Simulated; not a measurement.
# O3TiNi, revPBE with spin-orbit coupling: a self-consistent calculation at fixed positions

Program: an electronic-structure code (development build), plane waves with its own PAW datasets. The cell is a known structure type with other elements put in, at an estimated volume, with no exact symmetry. It was generated, and needn't be a real material.

## Input

Lengths are in Å, energies in eV and positions fractional. Keys for the starting density, mixing and convergence are left out.

```yaml
crystal:
  lattice:
    - [4.93617248, 0.0, 0.0]
    - [2.36054535, 4.8248737, 0.0]
    - [-2.39248143, 1.14012384, 4.10626225]
  atoms:
    - { symbol: O, position: [0.3546, 0.2248, 0.9717] }
    - { symbol: Ti, position: [0.2087, 0.9368, 0.852], spin: 1, spin_axis: [-0.48954, 0.23329, 0.8402] }
    - { symbol: O, position: [0.0112, 0.7636, 0.5628] }
    - { symbol: O, position: [0.2734, 0.7679, 0.2073] }
    - { symbol: Ni, position: [0.2214, 0.429, 0.3612], spin: 2, spin_axis: [-0.48954, 0.23329, 0.8402] }
kpoints:
  mp_grid: { grid: [5, 4, 5], shift: [0.5, 0.0, 0.0] }
magnetization:
  noncollinear: true
  spin_orbit: true
scf:
  occupations: { method: fermi_dirac }
hamiltonian:
  pseudopotentials: { kind: paw_fr }
  xc: revpbe
basis:
  ecutwfc: 420
```

## Result

- Free energy: -10049.7391 eV per cell, -2009.9478 eV per atom (its zero depends on the PAW datasets)
- Energy extrapolated to zero smearing: -10049.6901 eV per cell
- Valence electrons: 48
- k-points at the start of the run: 100
- Spin: spinor wavefunctions
- Total spin moment of the cell: about (-0.2, 1.8, 0.5) μB

Electrons near each atom are the smooth valence density's integral over a sphere (radii in Å: O 0.95, Ti 1.40, Ni 1.38). The spheres may overlap, only waves up to 11 Å⁻¹ are summed, and the values aren't ionic charges. The spin moments are the program's own, under a smooth weight round each atom that overlaps its neighbours', so an atom can show some of a neighbour's spin and they needn't add up to the total.

| Atom | Electrons | Spin moment (x, y, z), μB |
|---|---|---|
| O 1 | 5.47 | -0.03, 0.22, 0.05 |
| Ti 2 | 11.77 | 0.00, 0.01, 0.00 |
| O 3 | 5.58 | -0.03, 0.22, 0.07 |
| O 4 | 5.60 | -0.01, 0.14, 0.04 |
| Ni 5 | 16.82 | -0.14, 1.26, 0.37 |

Long-wave Fourier components of the smooth valence density, as the integral over the cell of the density times exp(-iG·r), in electrons:

| h k l | d, Å | Re | Im |
|---|---|---|---|
| 0 1 0 | 4.649 | -3.64 | 2.35 |
| 0 0 1 | 4.106 | -2.75 | -6.79 |
| 1 0 -1 | 4.067 | 0.16 | -2.66 |
| 1 1 0 | 4.066 | -2.27 | 11.8 |
| 1 0 0 | 3.725 | 6.00 | -31.8 |
| 1 1 -1 | 3.606 | -5.82 | -19.1 |
| 0 1 1 | 3.591 | 9.86 | 13.3 |
| 0 1 -1 | 2.736 | 14.9 | -15.4 |
| 1 -1 -1 | 2.706 | -18.3 | -12.3 |
| 1 2 0 | 2.659 | 15.6 | -0.52 |
| 1 1 1 | 2.479 | 12.6 | -6.72 |
| 2 1 -1 | 2.467 | -11.2 | -4.35 |
| 1 0 -2 | 2.443 | -16.2 | 3.53 |
| 1 -1 0 | 2.383 | 1.17 | -0.88 |

This state isn't known to be the ground state.
